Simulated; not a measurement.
# S8Ag2La2Cu2, a composed functional +U: a self-consistent calculation at fixed positions

Program: an electronic-structure code (development build), plane waves with its own PAW datasets. The cell is a known structure type with other elements put in, at an estimated volume. It was generated, and needn't be a real material.

## Input

Lengths are in Å, energies in eV and positions fractional. Keys for the starting density, mixing and convergence are left out.

```yaml
crystal:
  lattice:
    - [4.28681007, 0.0, 0.0]
    - [0.0, 4.28681007, 0.0]
    - [0.0, 0.0, 15.18721966]
  atoms:
    - { symbol: S, position: [0.0, 0.0, 0.241] }
    - { symbol: S, position: [0.5, 0.5, 0.241] }
    - { symbol: S, position: [0.5, 0.5, 0.759] }
    - { symbol: S, position: [0.0, 0.0, 0.759] }
    - { symbol: Ag, position: [0.0, 0.5, 0.5806] }
    - { symbol: Ag, position: [0.5, 0.0, 0.4194] }
    - { symbol: La, position: [0.0, 0.5, 0.8908] }
    - { symbol: La, position: [0.5, 0.0, 0.1092] }
    - { symbol: Cu, position: [0.0, 0.5, 0.276] }
    - { symbol: Cu, position: [0.5, 0.0, 0.724] }
    - { symbol: S, position: [0.0, 0.5, 0.077] }
    - { symbol: S, position: [0.5, 0.0, 0.923] }
    - { symbol: S, position: [0.0, 0.5, 0.404] }
    - { symbol: S, position: [0.5, 0.0, 0.596] }
kpoints:
  mp_grid: { grid: [4, 4, 2], shift: [0.5, 0.5, 0.5] }
magnetization:
  spin_polarized: false
scf:
  occupations: { method: fermi_dirac }
  lower_state_search: "off"
hamiltonian:
  pseudopotentials: { kind: paw }
  xc: { exchange: rpw86, correlation: lda }
  hubbard: { projectors: atomic, sites: [{ species: Cu, l: d, u_eff: 5.61 }] }
basis:
  ecutwfc: 420
```

## Result

- Free energy: -48962.4258 eV per cell, -3497.3161 eV per atom (its zero depends on the PAW datasets)
- Energy extrapolated to zero smearing: -48962.2191 eV per cell
- Valence electrons: 146
- k-points at the start of the run: 3
- Spin: not polarised

Electrons near each atom are the smooth valence density's integral over a sphere (radii in Å: S 1.32, Ag 1.40, La 1.40, Cu 1.40). The spheres may overlap, only waves up to 11 Å⁻¹ are summed, and the values aren't ionic charges.

| Atom | Electrons |
|---|---|
| S 1 | 5.49 |
| S 2 | 5.49 |
| S 3 | 5.49 |
| S 4 | 5.49 |
| Ag 5 | 17.81 |
| Ag 6 | 17.81 |
| La 7 | 8.22 |
| La 8 | 8.22 |
| Cu 9 | 19.62 |
| Cu 10 | 19.62 |
| S 11 | 5.45 |
| S 12 | 5.45 |
| S 13 | 5.51 |
| S 14 | 5.51 |

Eigenvalues of the Hubbard occupation matrices (for one spin):

- Cu 9 3d: 0.95 0.96 0.99 0.99 1.00
- Cu 10 3d: 0.95 0.96 0.99 0.99 1.00

Long-wave Fourier components of the smooth valence density, as its integral over the cell times exp(-iG·r), in electrons:

| h k l | d, Å | Re | Im |
|---|---|---|---|
| 0 0 1 | 15.187 | -20.5 | 0.00 |
| 0 0 2 | 7.594 | -23.1 | 0.00 |
| 0 0 3 | 5.062 | 7.62 | 0.00 |
| 0 1 1 | 4.126 | 0.00 | 17.8 |
| 0 1 -1 | 4.126 | 0.00 | -17.8 |
| 1 0 1 | 4.126 | 0.00 | -17.8 |
| 1 0 -1 | 4.126 | 0.00 | 17.8 |
| 0 0 4 | 3.797 | 8.19 | 0.00 |
| 0 1 2 | 3.733 | 0.00 | 2.85 |
| 0 1 -2 | 3.733 | 0.00 | -2.85 |
| 1 0 2 | 3.733 | 0.00 | -2.85 |
| 1 0 -2 | 3.733 | 0.00 | 2.85 |
| 0 1 3 | 3.272 | 0.00 | -49.2 |
| 0 1 -3 | 3.272 | 0.00 | 49.2 |

This state isn't known to be the ground state.
